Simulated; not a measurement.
# Ce2F8Gd2, r2SCAN: a self-consistent calculation at fixed positions

Program: an electronic-structure code (development build), plane waves with its own PAW datasets. The cell is a known structure type with other elements put in, then strained and with its atoms displaced. It was generated, and needn't be a real material.

## Input

Lengths are in Å, energies in eV and positions fractional. Keys for the starting density, mixing and convergence are left out.

```yaml
crystal:
  lattice:
    - [5.870493, 0.000299, 0.000252]
    - [0.000307, 6.034308, -1.3e-05]
    - [-0.659652, -4.5e-05, 5.623943]
  atoms:
    - { symbol: Ce, position: [0.247449, 0.328399, 0.999004] }
    - { symbol: Ce, position: [0.753619, 0.702318, 0.000694] }
    - { symbol: F, position: [0.505046, 0.435541, 0.264318] }
    - { symbol: F, position: [0.009599, 0.450308, 0.738649] }
    - { symbol: F, position: [0.515308, 0.559952, 0.732411] }
    - { symbol: F, position: [0.982773, 0.556878, 0.273298] }
    - { symbol: F, position: [0.100158, 0.070933, 0.248932] }
    - { symbol: F, position: [0.380117, 0.075982, 0.76474] }
    - { symbol: F, position: [0.895076, 0.912824, 0.755966] }
    - { symbol: F, position: [0.585608, 0.908553, 0.249826] }
    - { symbol: Gd, position: [0.264308, 0.761395, 0.502822] }
    - { symbol: Gd, position: [0.734138, 0.233997, 0.501784] }
kpoints:
  mp_grid: { grid: [3, 3, 3], shift: [0.0, 0.5, 0.0] }
magnetization:
  spin_polarized: false
scf:
  occupations: { method: fermi_dirac }
  lower_state_search: standard
hamiltonian:
  pseudopotentials: { kind: paw }
  xc: r2scan
basis:
  ecutwfc: 500
```

## Result

- Free energy: -38352.6598 eV per cell, -3196.0550 eV per atom (its zero depends on the PAW datasets)
- Energy extrapolated to zero smearing: -38352.4553 eV per cell
- Valence electrons: 116
- k-points at the start of the run: 14
- Spin: not polarised

Electrons near each atom are the smooth valence density's integral over a sphere (radii in Å: Ce 1.40, F 0.96, Gd 1.40). The spheres may overlap, only waves up to 11 Å⁻¹ are summed, and the values aren't ionic charges.

| Atom | Electrons |
|---|---|
| Ce 1 | 9.63 |
| Ce 2 | 9.65 |
| F 3 | 6.83 |
| F 4 | 6.82 |
| F 5 | 6.82 |
| F 6 | 6.80 |
| F 7 | 6.73 |
| F 8 | 6.75 |
| F 9 | 6.77 |
| F 10 | 6.76 |
| Gd 11 | 15.91 |
| Gd 12 | 15.91 |

Long-wave Fourier components of the smooth valence density, as its integral over the cell times exp(-iG·r), in electrons:

| h k l | d, Å | Re | Im |
|---|---|---|---|
| 0 1 0 | 6.034 | -5.94 | 2.01 |
| 1 0 0 | 5.831 | -2.43 | 0.13 |
| 0 0 1 | 5.624 | -13.8 | 0.42 |
| 1 0 -1 | 4.306 | 1.78 | -1.21 |
| 1 1 0 | 4.193 | 5.47 | -0.38 |
| 1 -1 0 | 4.193 | -6.15 | -0.73 |
| 0 1 -1 | 4.114 | -4.18 | 0.34 |
| 0 1 1 | 4.114 | -4.90 | -0.08 |
| 1 0 1 | 3.831 | 3.05 | 0.31 |
| 1 1 -1 | 3.505 | -32.7 | 1.08 |
| 1 -1 -1 | 3.505 | 34.2 | 0.14 |
| 1 1 1 | 3.234 | -33.7 | 0.15 |
| 1 -1 1 | 3.234 | 32.3 | 0.87 |
| 0 2 0 | 3.017 | 0.12 | 1.56 |

This state isn't known to be the ground state.
